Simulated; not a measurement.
# Ta5Sb4, a composed functional: a self-consistent calculation at fixed positions

Program: an electronic-structure code (development build), plane waves with its own PAW datasets. The cell is strained, with displaced atoms. It was generated, and needn't be a real material.

## Input

Lengths are in Å, energies in eV and positions fractional. Keys for the starting density, mixing and convergence are left out.

```yaml
crystal:
  lattice:
    - [-0.021513, -0.054765, 3.509863]
    - [5.025787, -5.044031, 1.80297]
    - [5.166762, 5.163493, -1.86513]
  atoms:
    - { symbol: Ta, position: [0.037298, 0.999841, 0.987472] }
    - { symbol: Ta, position: [0.275482, 0.050818, 0.673863] }
    - { symbol: Ta, position: [0.376427, 0.323748, 0.040544] }
    - { symbol: Ta, position: [0.638042, 0.971588, 0.318498] }
    - { symbol: Ta, position: [0.618122, 0.681548, 0.929754] }
    - { symbol: Sb, position: [0.129548, 0.240842, 0.349434] }
    - { symbol: Sb, position: [0.30659, 0.664186, 0.215416] }
    - { symbol: Sb, position: [0.985024, 0.78446, 0.648452] }
    - { symbol: Sb, position: [0.733115, 0.359334, 0.765829] }
kpoints:
  mp_grid: { grid: [3, 2, 2], shift: [0, 0, 0] }
magnetization:
  spin_polarized: false
scf:
  occupations: { method: fermi_dirac }
hamiltonian:
  pseudopotentials: { kind: paw }
  xc:
    exchange: pbe
    correlation: pbe
    exx: { coeff: 0.328, omega: 0.218 }
basis:
  ecutwfc: 420
```

## Result

The hybrid ran on the mesh above. Its free energy and density were then corrected to a 6×3×3 mesh, by adding the change that a PBE run showed between the two meshes.

- Free energy: -75624.0295 eV per cell, -8402.6699 eV per atom (its zero depends on the PAW datasets)
- Valence electrons: 125
- k-points at the start of the run: 8
- Spin: not polarised

Electrons near each atom are the smooth valence density's integral over a sphere (radii in Å: Ta 1.40, Sb 1.40). The spheres may overlap, only waves up to 11 Å⁻¹ are summed, and the values aren't ionic charges.

| Atom | Electrons |
|---|---|
| Ta 1 | 11.33 |
| Ta 2 | 11.48 |
| Ta 3 | 11.31 |
| Ta 4 | 11.46 |
| Ta 5 | 11.42 |
| Sb 6 | 13.57 |
| Sb 7 | 13.43 |
| Sb 8 | 13.65 |
| Sb 9 | 13.52 |

Long-wave Fourier components of the smooth valence density, as its integral over the cell times exp(-iG·r), in electrons:

| h k l | d, Å | Re | Im |
|---|---|---|---|
| 0 0 1 | 7.275 | 11.1 | 2.81 |
| 0 1 0 | 7.108 | 11.8 | -0.52 |
| 0 1 1 | 5.095 | -12.3 | 1.19 |
| 0 1 -1 | 5.074 | -9.05 | 2.03 |
| 0 0 2 | 3.638 | -15.3 | 0.77 |
| 0 2 0 | 3.554 | -14.1 | 2.45 |
| 1 1 -1 | 3.348 | 4.25 | -9.45 |
| 1 0 -1 | 3.329 | 5.69 | -6.16 |
| 1 1 0 | 3.305 | 5.57 | -4.64 |
| 1 0 0 | 3.284 | 2.34 | -9.06 |
| 0 1 2 | 3.244 | 15.2 | -1.27 |
| 0 1 -2 | 3.233 | -8.34 | -0.45 |
| 0 2 1 | 3.199 | -8.81 | 0.86 |
| 0 2 -1 | 3.188 | 14.4 | -2.95 |

This state isn't known to be the ground state.
